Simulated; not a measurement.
# Se2CrCu, PBE: a self-consistent calculation at fixed positions

Program: an electronic-structure code (development build), plane waves with its own PAW datasets. The cell is strained, with displaced atoms. It was generated, and needn't be a real material.

## Input

Lengths are in Å, energies in eV and positions fractional. Keys for the starting density, mixing and convergence are left out.

```yaml
crystal:
  lattice:
    - [3.725236, 0.038942, 0.000765]
    - [-1.828893, 3.213069, -0.03927]
    - [-1.850032, 0.979173, 6.508039]
  atoms:
    - { symbol: Se, position: [0.237065, 0.742533, 0.781408] }
    - { symbol: Cr, position: [0.97727, 0.982279, 0.015335] }
    - { symbol: Cu, position: [0.14151, 0.851884, 0.443127] }
    - { symbol: Se, position: [0.741974, 0.246683, 0.228388] }
kpoints:
  mp_grid: { grid: [6, 6, 3], shift: [0.0, 0.0, 0.0] }
magnetization:
  spin_polarized: false
scf:
  occupations: { method: fermi_dirac }
  lower_state_search: "off"
hamiltonian:
  pseudopotentials: { kind: paw }
  xc: pbe
basis:
  ecutwfc: 420
```

## Result

- Free energy: -20941.1673 eV per cell, -5235.2918 eV per atom (its zero depends on the PAW datasets)
- Energy extrapolated to zero smearing: -20941.0633 eV per cell
- Valence electrons: 65
- k-points at the start of the run: 56
- Spin: not polarised

Electrons near each atom are the smooth valence density's integral over a sphere (radii in Å: Se 1.40, Cr 1.40, Cu 1.40). The spheres may overlap, only waves up to 11 Å⁻¹ are summed, and the values aren't ionic charges.

| Atom | Electrons |
|---|---|
| Se 1 | 15.14 |
| Cr 2 | 13.20 |
| Cu 3 | 18.62 |
| Se 4 | 15.18 |

Long-wave Fourier components of the smooth valence density, as its integral over the cell times exp(-iG·r), in electrons:

| h k l | d, Å | Re | Im |
|---|---|---|---|
| 0 0 1 | 6.520 | 0.75 | -7.53 |
| 0 0 2 | 3.260 | -0.56 | 9.30 |
| 1 0 0 | 3.206 | 19.4 | -10.2 |
| 0 1 0 | 3.200 | 18.3 | 13.1 |
| 1 -1 -1 | 3.150 | 14.3 | 13.2 |
| 1 0 -1 | 3.100 | -17.1 | 14.2 |
| 1 -1 0 | 3.051 | -16.1 | -14.6 |
| 0 1 1 | 3.046 | -16.3 | -14.0 |
| 0 1 -1 | 2.726 | 16.8 | -4.43 |
| 1 0 1 | 2.696 | 16.6 | 8.10 |
| 1 -1 -2 | 2.661 | 15.8 | -4.16 |
| 1 0 -2 | 2.517 | 0.81 | -11.4 |
| 1 -1 1 | 2.491 | 3.59 | 12.6 |
| 0 1 2 | 2.462 | 1.13 | 12.6 |

This state isn't known to be the ground state.
